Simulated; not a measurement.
# AlS8Mo4, revPBE: a self-consistent calculation at fixed positions

Program: an electronic-structure code (development build), plane waves with its own PAW datasets. The cell is strained, with displaced atoms. It was generated, and needn't be a real material.

## Input

Lengths are in Å, energies in eV and positions fractional. Keys for the starting density, mixing and convergence are left out.

```yaml
crystal:
  lattice:
    - [0.01054, 4.73487, 4.697539]
    - [4.690329, 0.035572, 4.672507]
    - [4.716429, 4.735938, 0.009472]
  atoms:
    - { symbol: Al, position: [0.990667, 0.986386, 0.013575] }
    - { symbol: S, position: [0.61901, 0.645309, 0.633193] }
    - { symbol: S, position: [0.085449, 0.625427, 0.644276] }
    - { symbol: S, position: [0.641953, 0.642407, 0.08309] }
    - { symbol: S, position: [0.632763, 0.101052, 0.631558] }
    - { symbol: S, position: [0.115063, 0.136063, 0.14737] }
    - { symbol: S, position: [0.592169, 0.145502, 0.136863] }
    - { symbol: S, position: [0.132172, 0.133646, 0.598505] }
    - { symbol: S, position: [0.121238, 0.596331, 0.143377] }
    - { symbol: Mo, position: [0.390446, 0.40002, 0.403536] }
    - { symbol: Mo, position: [0.805217, 0.389049, 0.397174] }
    - { symbol: Mo, position: [0.388322, 0.397982, 0.814729] }
    - { symbol: Mo, position: [0.386555, 0.803442, 0.412317] }
kpoints:
  mp_grid: { grid: [4, 4, 4], shift: [0.5, 0.5, 0.5] }
magnetization:
  spin_polarized: false
scf:
  occupations: { method: cold, width: 0.0153 }
  lower_state_search: "off"
hamiltonian:
  pseudopotentials: { kind: paw }
  xc: revpbe
basis:
  ecutwfc: 420
```

## Result

- Free energy: -27628.4467 eV per cell, -2125.2651 eV per atom (its zero depends on the PAW datasets)
- Energy extrapolated to zero smearing: -27628.4464 eV per cell
- Valence electrons: 107
- k-points at the start of the run: 32
- Spin: not polarised

Electrons near each atom are the smooth valence density's integral over a sphere (radii in Å: Al 1.40, S 1.32, Mo 1.40). The spheres may overlap, only waves up to 11 Å⁻¹ are summed, and the values aren't ionic charges.

| Atom | Electrons |
|---|---|
| Al 1 | 2.85 |
| S 2 | 5.79 |
| S 3 | 5.79 |
| S 4 | 5.61 |
| S 5 | 5.86 |
| S 6 | 5.63 |
| S 7 | 5.62 |
| S 8 | 5.61 |
| S 9 | 5.67 |
| Mo 10 | 13.27 |
| Mo 11 | 13.32 |
| Mo 12 | 13.25 |
| Mo 13 | 13.26 |

Long-wave Fourier components of the smooth valence density, as its integral over the cell times exp(-iG·r), in electrons:

| h k l | d, Å | Re | Im |
|---|---|---|---|
| 1 1 1 | 5.447 | -22.1 | 8.98 |
| 0 0 1 | 5.432 | -22.3 | -8.97 |
| 1 0 0 | 5.431 | -20.0 | -10.6 |
| 0 1 0 | 5.392 | -21.8 | -10.1 |
| 1 0 1 | 4.717 | 10.6 | -0.10 |
| 0 1 1 | 4.698 | 7.45 | -0.19 |
| 1 1 0 | 4.680 | 9.94 | 0.88 |
| 1 1 2 | 3.342 | 3.83 | -0.01 |
| 2 1 1 | 3.335 | 3.87 | -0.49 |
| 1 0 -1 | 3.321 | 3.31 | 2.44 |
| 1 -1 0 | 3.316 | 3.23 | 1.23 |
| 0 1 -1 | 3.310 | 4.17 | 0.12 |
| 1 2 1 | 3.310 | 3.83 | 1.05 |
| 2 1 2 | 2.853 | 6.43 | 10.7 |

This state isn't known to be the ground state.
